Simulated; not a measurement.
# O12Mo4F, PBE: a self-consistent calculation at fixed positions

Program: an electronic-structure code (development build), plane waves with its own PAW datasets. The cell is a crystal's, with a point defect. It was generated, and needn't be a real material.

## Input

Lengths are in Å, energies in eV and positions fractional. Keys for the starting density, mixing and convergence are left out.

```yaml
crystal:
  lattice:
    - [14.610528, -0.015497, -0.01523]
    - [-0.004141, 3.845256, -0.011288]
    - [-0.004356, -0.012082, 4.198275]
  atoms:
    - { symbol: O, position: [0.097905, 0.270453, 0.54035] }
    - { symbol: O, position: [0.398624, 0.752531, 0.055595] }
    - { symbol: O, position: [0.604621, 0.243303, 0.927658] }
    - { symbol: O, position: [0.901164, 0.747065, 0.456823] }
    - { symbol: O, position: [0.230728, 0.247143, 0.978282] }
    - { symbol: O, position: [0.276087, 0.710959, 0.544114] }
    - { symbol: O, position: [0.731152, 0.242478, 0.463241] }
    - { symbol: O, position: [0.771367, 0.760845, 0.004482] }
    - { symbol: O, position: [0.441006, 0.27491, 0.525948] }
    - { symbol: O, position: [0.06679, 0.776903, 0.034305] }
    - { symbol: O, position: [0.927357, 0.290378, 0.988011] }
    - { symbol: O, position: [0.564048, 0.753485, 0.460738] }
    - { symbol: Mo, position: [0.103143, 0.226349, 0.091792] }
    - { symbol: Mo, position: [0.405042, 0.749718, 0.597774] }
    - { symbol: Mo, position: [0.604574, 0.252535, 0.401623] }
    - { symbol: Mo, position: [0.904366, 0.761606, 0.902946] }
    - { symbol: F, position: [0.078394, 0.71818, 0.595447] }
kpoints:
  mp_grid: { grid: [2, 5, 4], shift: [0.0, 0.5, 0.0] }
magnetization:
  spin_polarized: false
scf:
  occupations: { method: fermi_dirac }
  lower_state_search: "off"
hamiltonian:
  pseudopotentials: { kind: paw }
  xc: pbe
basis:
  ecutwfc: 420
```

## Result

- Free energy: -27430.1900 eV per cell, -1613.5406 eV per atom (its zero depends on the PAW datasets)
- Energy extrapolated to zero smearing: -27430.1378 eV per cell
- Valence electrons: 135
- k-points at the start of the run: 22
- Spin: not polarised

Electrons near each atom are the smooth valence density's integral over a sphere (radii in Å: O 0.95, Mo 1.40, F 0.96). The spheres may overlap, only waves up to 11 Å⁻¹ are summed, and the values aren't ionic charges.

| Atom | Electrons |
|---|---|
| O 1 | 5.55 |
| O 2 | 5.55 |
| O 3 | 5.53 |
| O 4 | 5.57 |
| O 5 | 5.40 |
| O 6 | 5.43 |
| O 7 | 5.44 |
| O 8 | 5.36 |
| O 9 | 5.68 |
| O 10 | 5.71 |
| O 11 | 5.69 |
| O 12 | 5.66 |
| Mo 13 | 13.07 |
| Mo 14 | 12.85 |
| Mo 15 | 12.77 |
| Mo 16 | 12.90 |
| F 17 | 6.60 |

Long-wave Fourier components of the smooth valence density, as its integral over the cell times exp(-iG·r), in electrons:

| h k l | d, Å | Re | Im |
|---|---|---|---|
| 1 0 0 | 14.611 | 5.91 | -2.59 |
| 2 0 0 | 7.305 | 19.1 | -5.71 |
| 3 0 0 | 4.870 | 0.40 | -6.36 |
| 0 0 1 | 4.198 | -4.81 | 3.74 |
| 1 0 -1 | 4.037 | 21.7 | -0.84 |
| 1 0 1 | 4.033 | 30.5 | 3.97 |
| 0 1 0 | 3.845 | -1.39 | 5.97 |
| 1 -1 0 | 3.720 | -2.90 | -3.57 |
| 1 1 0 | 3.717 | 3.75 | 6.53 |
| 4 0 0 | 3.653 | -31.2 | -3.16 |
| 2 0 -1 | 3.643 | 8.96 | 2.65 |
| 2 0 1 | 3.637 | -17.4 | 5.71 |
| 2 -1 0 | 3.406 | 35.8 | -7.21 |
| 2 1 0 | 3.400 | -36.7 | 3.53 |

This state isn't known to be the ground state.
